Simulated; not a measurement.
# La2Ni2AlC, r2SCAN: a self-consistent calculation at fixed positions

Program: an electronic-structure code (development build), plane waves with its own PAW datasets. The cell is a known structure type with other elements put in, then strained and with its atoms displaced. It was generated, and needn't be a real material.

## Input

Lengths are in Å, energies in eV and positions fractional. Keys for the starting density, mixing and convergence are left out.

```yaml
crystal:
  lattice:
    - [-2.156455, 3.159487, 4.728653]
    - [4.29947, 0.023589, -0.022056]
    - [2.190936, 3.169041, -4.719211]
  atoms:
    - { symbol: La, position: [0.187683, 0.693557, 0.808989] }
    - { symbol: La, position: [0.809708, 0.304485, 0.19447] }
    - { symbol: Ni, position: [0.288962, 0.001412, 0.30045] }
    - { symbol: Ni, position: [0.7067, 0.996636, 0.71387] }
    - { symbol: Al, position: [0.489533, 0.493285, 0.498615] }
    - { symbol: C, position: [0.987167, 0.009781, 0.985354] }
kpoints:
  mp_grid: { grid: [4, 5, 4], shift: [0.0, 0.5, 0.5] }
magnetization:
  spin_polarized: false
scf:
  occupations: { method: fermi_dirac, width: 0.1074 }
  lower_state_search: "off"
hamiltonian:
  pseudopotentials: { kind: paw }
  xc: r2scan
basis:
  ecutwfc: 500
```

## Result

- Free energy: -25014.1234 eV per cell, -4169.0206 eV per atom (its zero depends on the PAW datasets)
- Energy extrapolated to zero smearing: -25014.0055 eV per cell
- Valence electrons: 65
- k-points at the start of the run: 40
- Spin: not polarised

Electrons near each atom are the smooth valence density's integral over a sphere (radii in Å: La 1.40, Ni 1.38, Al 1.40, C 1.06). The spheres may overlap, only waves up to 11 Å⁻¹ are summed, and the values aren't ionic charges.

| Atom | Electrons |
|---|---|
| La 1 | 8.14 |
| La 2 | 8.13 |
| Ni 3 | 17.80 |
| Ni 4 | 18.07 |
| Al 5 | 2.11 |
| C 6 | 3.79 |

Long-wave Fourier components of the smooth valence density, as its integral over the cell times exp(-iG·r), in electrons:

| h k l | d, Å | Re | Im |
|---|---|---|---|
| 1 0 0 | 5.261 | -1.13 | 0.07 |
| 0 0 1 | 5.247 | -1.90 | 0.64 |
| 1 0 -1 | 4.713 | 26.7 | 1.74 |
| 1 -1 -1 | 3.927 | 27.7 | 1.69 |
| 0 1 0 | 3.896 | 28.2 | -0.07 |
| 0 1 1 | 3.574 | -14.9 | 0.53 |
| 1 -1 0 | 3.538 | -13.6 | 0.36 |
| 1 0 1 | 3.164 | -12.2 | 1.27 |
| 1 -1 -2 | 2.857 | 0.07 | -0.72 |
| 2 -1 -1 | 2.843 | 1.68 | 0.01 |
| 1 1 0 | 2.839 | 0.77 | 0.00 |
| 2 0 -1 | 2.817 | -10.9 | -0.54 |
| 0 1 -1 | 2.816 | 1.19 | -0.56 |
| 1 0 -2 | 2.811 | -11.8 | -1.19 |

This state isn't known to be the ground state.
